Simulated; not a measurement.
# Pb2C2Mg, r2SCAN: a self-consistent calculation at fixed positions

Program: an electronic-structure code (development build), plane waves with its own PAW datasets. The cell is a known structure type with other elements put in, at an estimated volume. It was generated, and needn't be a real material.

## Input

Lengths are in Å, energies in eV and positions fractional. Keys for the starting density, mixing and convergence are left out.

```yaml
crystal:
  lattice:
    - [3.894235, 0.0, 0.0]
    - [-1.947117, 3.372509, 0.0]
    - [0.0, 0.0, 6.707954]
  atoms:
    - { symbol: Pb, position: [0.33333, 0.66667, 0.3773] }
    - { symbol: Pb, position: [0.66667, 0.33333, 0.6227] }
    - { symbol: C, position: [0.33333, 0.66667, 0.7346] }
    - { symbol: C, position: [0.66667, 0.33333, 0.2654] }
    - { symbol: Mg, position: [0.0, 0.0, 0.0] }
kpoints:
  mp_grid: { grid: [5, 5, 3], shift: [0.0, 0.0, 0.5] }
magnetization:
  spin_polarized: false
scf:
  occupations: { method: fermi_dirac }
  lower_state_search: "off"
hamiltonian:
  pseudopotentials: { kind: paw }
  xc: r2scan
basis:
  ecutwfc: 500
```

## Result

- Free energy: -26262.2898 eV per cell, -5252.4580 eV per atom (its zero depends on the PAW datasets)
- Energy extrapolated to zero smearing: -26262.2580 eV per cell
- Valence electrons: 46
- k-points at the start of the run: 12
- Spin: not polarised

Electrons near each atom are the smooth valence density's integral over a sphere (radii in Å: Pb 1.40, C 1.06, Mg 1.40). The spheres may overlap, only waves up to 11 Å⁻¹ are summed, and the values aren't ionic charges.

| Atom | Electrons |
|---|---|
| Pb 1 | 12.37 |
| Pb 2 | 12.37 |
| C 3 | 3.56 |
| C 4 | 3.56 |
| Mg 5 | 8.59 |

Long-wave Fourier components of the smooth valence density, as its integral over the cell times exp(-iG·r), in electrons:

| h k l | d, Å | Re | Im |
|---|---|---|---|
| 0 0 1 | 6.708 | -8.97 | 0.00 |
| 1 -1 0 | 3.373 | -3.72 | 0.00 |
| 1 0 0 | 3.373 | -3.72 | 0.00 |
| 0 1 0 | 3.373 | -3.72 | 0.00 |
| 0 0 2 | 3.354 | 2.49 | 0.00 |
| 1 0 1 | 3.013 | 7.73 | 0.00 |
| 1 0 -1 | 3.013 | 17.6 | 0.00 |
| 1 -1 1 | 3.013 | 17.6 | 0.00 |
| 1 -1 -1 | 3.013 | 7.73 | 0.00 |
| 0 1 1 | 3.013 | 17.6 | 0.00 |
| 0 1 -1 | 3.013 | 7.73 | 0.00 |
| 1 -1 2 | 2.378 | -1.54 | 0.00 |
| 1 -1 -2 | 2.378 | 17.0 | 0.00 |
| 0 1 2 | 2.378 | -1.54 | 0.00 |

This state isn't known to be the ground state.
